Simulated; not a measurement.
# SrNiPr2Se5, RPBE: a self-consistent calculation at fixed positions

Program: an electronic-structure code (development build), plane waves with its own PAW datasets. The cell is a known structure type with other elements put in, then strained and with its atoms displaced. It was generated, and needn't be a real material.

## Input

Lengths are in Å, energies in eV and positions fractional. Keys for the starting density, mixing and convergence are left out.

```yaml
crystal:
  lattice:
    - [0.152756, 7.323912, 0.09402]
    - [4.359444, 0.098239, 0.047805]
    - [2.183167, 3.618829, -6.869787]
  symmetry: { detect: false, time_reversal: true }
  atoms:
    - { symbol: Sr, position: [0.027221, 0.016781, 0.987951] }
    - { symbol: Ni, position: [0.497454, 0.527504, 0.989928], spin: 2.0 }
    - { symbol: Pr, position: [0.695937, 0.196887, 0.607873], spin: 2.0 }
    - { symbol: Pr, position: [0.288333, 0.798097, 0.406634], spin: 2.0 }
    - { symbol: Se, position: [0.126555, 0.349456, 0.301101] }
    - { symbol: Se, position: [0.579781, 0.325853, 0.292345] }
    - { symbol: Se, position: [0.887964, 0.635338, 0.711664] }
    - { symbol: Se, position: [0.396773, 0.644218, 0.712284] }
    - { symbol: Se, position: [0.484969, 0.999449, 0.003005] }
kpoints:
  mp_grid: { grid: [3, 4, 3], shift: [0.0, 0.0, 0.5] }
magnetization:
  spin_polarized: true
  magnetic_field: 142.74
scf:
  occupations: { method: fermi_dirac }
  lower_state_search: "off"
hamiltonian:
  pseudopotentials: { kind: paw }
  xc: rpbe
basis:
  ecutwfc: 420
```

## Result

- Free energy: -50671.8229 eV per cell, -5630.2025 eV per atom (its zero depends on the PAW datasets)
- Energy extrapolated to zero smearing: -50671.6336 eV per cell
- Valence electrons: 134
- k-points at the start of the run: 19
- Spin: collinear
- Total spin moment of the cell: about 3.5 μB

Electrons near each atom are the smooth valence density's integral over a sphere (radii in Å: Sr 1.40, Ni 1.38, Pr 1.40, Se 1.40). The spheres may overlap, only waves up to 11 Å⁻¹ are summed, and the values aren't ionic charges. The spin moments are the program's own, from other spheres that don't overlap.

| Atom | Electrons | Spin moment, μB |
|---|---|---|
| Sr 1 | 7.90 | 0.00 |
| Ni 2 | 17.93 | -0.15 |
| Pr 3 | 10.50 | 1.94 |
| Pr 4 | 10.58 | 1.83 |
| Se 5 | 15.19 | -0.06 |
| Se 6 | 15.11 | -0.05 |
| Se 7 | 15.15 | -0.05 |
| Se 8 | 15.18 | -0.04 |
| Se 9 | 15.56 | -0.04 |

Long-wave Fourier components of the smooth valence density, as its integral over the cell times exp(-iG·r), in electrons:

| h k l | d, Å | Re | Im |
|---|---|---|---|
| 0 0 1 | 6.938 | 6.89 | 2.63 |
| 1 0 0 | 6.541 | -32.7 | -6.13 |
| 1 0 1 | 6.405 | -33.9 | 0.22 |
| 0 1 0 | 4.181 | -21.1 | 0.01 |
| 0 1 1 | 4.131 | -23.7 | -0.36 |
| 1 0 -1 | 3.955 | -6.23 | -1.79 |
| 1 0 2 | 3.865 | -3.53 | -2.21 |
| 1 1 1 | 3.816 | 0.66 | -3.36 |
| 1 -1 0 | 3.674 | -4.84 | 0.61 |
| 2 0 1 | 3.658 | -1.52 | 2.70 |
| 0 0 2 | 3.469 | -5.50 | 4.11 |
| 1 1 0 | 3.388 | 16.1 | -0.64 |
| 1 1 2 | 3.300 | 16.0 | -6.92 |
| 2 0 0 | 3.271 | 30.6 | 1.07 |

This state isn't known to be the ground state. An open f shell has many self-consistent states, and a run often ends in a higher one.
